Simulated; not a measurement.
# CdV3, a composed functional: a self-consistent calculation at fixed positions

Program: an electronic-structure code (development build), plane waves with its own PAW datasets. The cell matches entry 1524556 of the Crystallography Open Database, at 1.023 times its volume per atom.

## Input

Lengths are in Å, energies in eV and positions fractional. Keys for the starting density, mixing and convergence are left out.

```yaml
crystal:
  lattice:
    - [4.981111, 0.0, 0.0]
    - [0.0, 4.981111, 0.0]
    - [0.0, 0.0, 4.981111]
  atoms:
    - { symbol: Cd, position: [0.0, 0.0, 0.0] }
    - { symbol: V, position: [0.5, 0.0, 0.5], spin: 2.0 }
    - { symbol: V, position: [0.0, 0.5, 0.5], spin: 2.0 }
    - { symbol: V, position: [0.5, 0.5, 0.0], spin: -2.0 }
kpoints:
  mp_grid: { grid: [4, 4, 4], shift: [0, 0, 0] }
magnetization:
  spin_polarized: true
scf:
  occupations: { method: fermi_dirac }
hamiltonian:
  pseudopotentials: { kind: paw }
  xc: { exchange: pbesol, correlation: pbesol, exx: { coeff: 0.395 } }
basis:
  ecutwfc: 420
```

## Result

- Free energy: -16904.7269 eV per cell, -4226.1817 eV per atom (its zero depends on the PAW datasets)
- Energy extrapolated to zero smearing: -16904.7233 eV per cell
- Valence electrons: 59
- k-points at the start of the run: 18
- Spin: collinear
- Total spin moment of the cell: about 3.1 μB

Electrons near each atom are the smooth valence density's integral over a sphere (radii in Å: Cd 1.40, V 1.40). The spheres may overlap, only waves up to 11 Å⁻¹ are summed, and the values aren't ionic charges. The spin moments are the program's own, from other spheres that don't overlap.

| Atom | Electrons | Spin moment, μB |
|---|---|---|
| Cd 1 | 18.59 | -0.01 |
| V 2 | 11.40 | 2.96 |
| V 3 | 11.40 | 2.96 |
| V 4 | 11.40 | -2.98 |

Long-wave Fourier components of the smooth valence density, as its integral over the cell times exp(-iG·r), in electrons:

| h k l | d, Å | Re | Im |
|---|---|---|---|
| 0 0 1 | 4.981 | 6.39 | 0.00 |
| 0 1 0 | 4.981 | 6.37 | 0.00 |
| 1 0 0 | 4.981 | 6.37 | 0.00 |
| 0 1 1 | 3.522 | 5.75 | 0.00 |
| 0 1 -1 | 3.522 | 5.77 | 0.00 |
| 1 0 1 | 3.522 | 5.77 | 0.00 |
| 1 0 -1 | 3.522 | 5.75 | 0.00 |
| 1 1 0 | 3.522 | 5.76 | 0.00 |
| 1 -1 0 | 3.522 | 5.75 | 0.00 |
| 1 1 1 | 2.876 | 36.9 | 0.00 |
| 1 1 -1 | 2.876 | 36.9 | 0.00 |
| 1 -1 1 | 2.876 | 36.9 | 0.00 |
| 1 -1 -1 | 2.876 | 36.9 | 0.00 |
| 0 0 2 | 2.491 | 33.3 | 0.00 |

This state isn't known to be the ground state.
